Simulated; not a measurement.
# Ta4Se8Si, PBEsol: a self-consistent calculation at fixed positions

Program: an electronic-structure code (development build), plane waves with its own PAW datasets. The cell is a known structure type with other elements put in, at an estimated volume. It was generated, and needn't be a real material.

## Input

Lengths are in Å, energies in eV and positions fractional. Keys for the starting density, mixing and convergence are left out.

```yaml
crystal:
  lattice:
    - [0.0, 5.063989, 5.063989]
    - [5.063989, 0.0, 5.063989]
    - [5.063989, 5.063989, 0.0]
  atoms:
    - { symbol: Ta, position: [0.603, 0.603, 0.603] }
    - { symbol: Ta, position: [0.191, 0.603, 0.603] }
    - { symbol: Ta, position: [0.603, 0.603, 0.191] }
    - { symbol: Ta, position: [0.603, 0.191, 0.603] }
    - { symbol: Se, position: [0.8655, 0.8655, 0.8655] }
    - { symbol: Se, position: [0.4035, 0.8655, 0.8655] }
    - { symbol: Se, position: [0.8655, 0.8655, 0.4035] }
    - { symbol: Se, position: [0.8655, 0.4035, 0.8655] }
    - { symbol: Se, position: [0.3621, 0.3621, 0.3621] }
    - { symbol: Se, position: [0.9137, 0.3621, 0.3621] }
    - { symbol: Se, position: [0.3621, 0.3621, 0.9137] }
    - { symbol: Se, position: [0.3621, 0.9137, 0.3621] }
    - { symbol: Si, position: [0.0, 0.0, 0.0] }
kpoints:
  mp_grid: { grid: [3, 3, 3], shift: [0.0, 0.0, 0.0] }
magnetization:
  spin_polarized: false
scf:
  occupations: { method: gaussian, width: 0.1821 }
  lower_state_search: "off"
hamiltonian:
  pseudopotentials: { kind: paw }
  xc: pbesol
basis:
  ecutwfc: 420
```

## Result

- Free energy: -83249.8430 eV per cell, -6403.8341 eV per atom (its zero depends on the PAW datasets)
- Energy extrapolated to zero smearing: -83249.7884 eV per cell
- Valence electrons: 184
- k-points at the start of the run: 4
- Spin: not polarised

Electrons near each atom are the smooth valence density's integral over a sphere (radii in Å: Ta 1.40, Se 1.40, Si 1.40). The spheres may overlap, only waves up to 11 Å⁻¹ are summed, and the values aren't ionic charges.

| Atom | Electrons |
|---|---|
| Ta 1 | 11.50 |
| Ta 2 | 11.50 |
| Ta 3 | 11.50 |
| Ta 4 | 11.50 |
| Se 5 | 15.23 |
| Se 6 | 15.23 |
| Se 7 | 15.23 |
| Se 8 | 15.23 |
| Se 9 | 15.34 |
| Se 10 | 15.34 |
| Se 11 | 15.34 |
| Se 12 | 15.34 |
| Si 13 | 3.46 |

Long-wave Fourier components of the smooth valence density, as its integral over the cell times exp(-iG·r), in electrons:

| h k l | d, Å | Re | Im |
|---|---|---|---|
| 0 0 1 | 5.847 | -17.7 | 7.85 |
| 0 1 0 | 5.847 | -17.7 | 7.85 |
| 1 0 0 | 5.847 | -17.7 | 7.85 |
| 1 1 1 | 5.847 | -17.7 | -7.85 |
| 0 1 1 | 5.064 | -1.94 | 0.00 |
| 1 0 1 | 5.064 | -1.94 | 0.00 |
| 1 1 0 | 5.064 | -1.94 | 0.00 |
| 0 1 -1 | 3.581 | 5.73 | 0.00 |
| 1 0 -1 | 3.581 | 5.73 | 0.00 |
| 1 1 2 | 3.581 | 5.73 | 0.00 |
| 1 -1 0 | 3.581 | 5.73 | 0.00 |
| 1 2 1 | 3.581 | 5.73 | 0.00 |
| 2 1 1 | 3.581 | 5.73 | 0.00 |
| 0 1 2 | 3.054 | 7.05 | 9.90 |

This state isn't known to be the ground state.
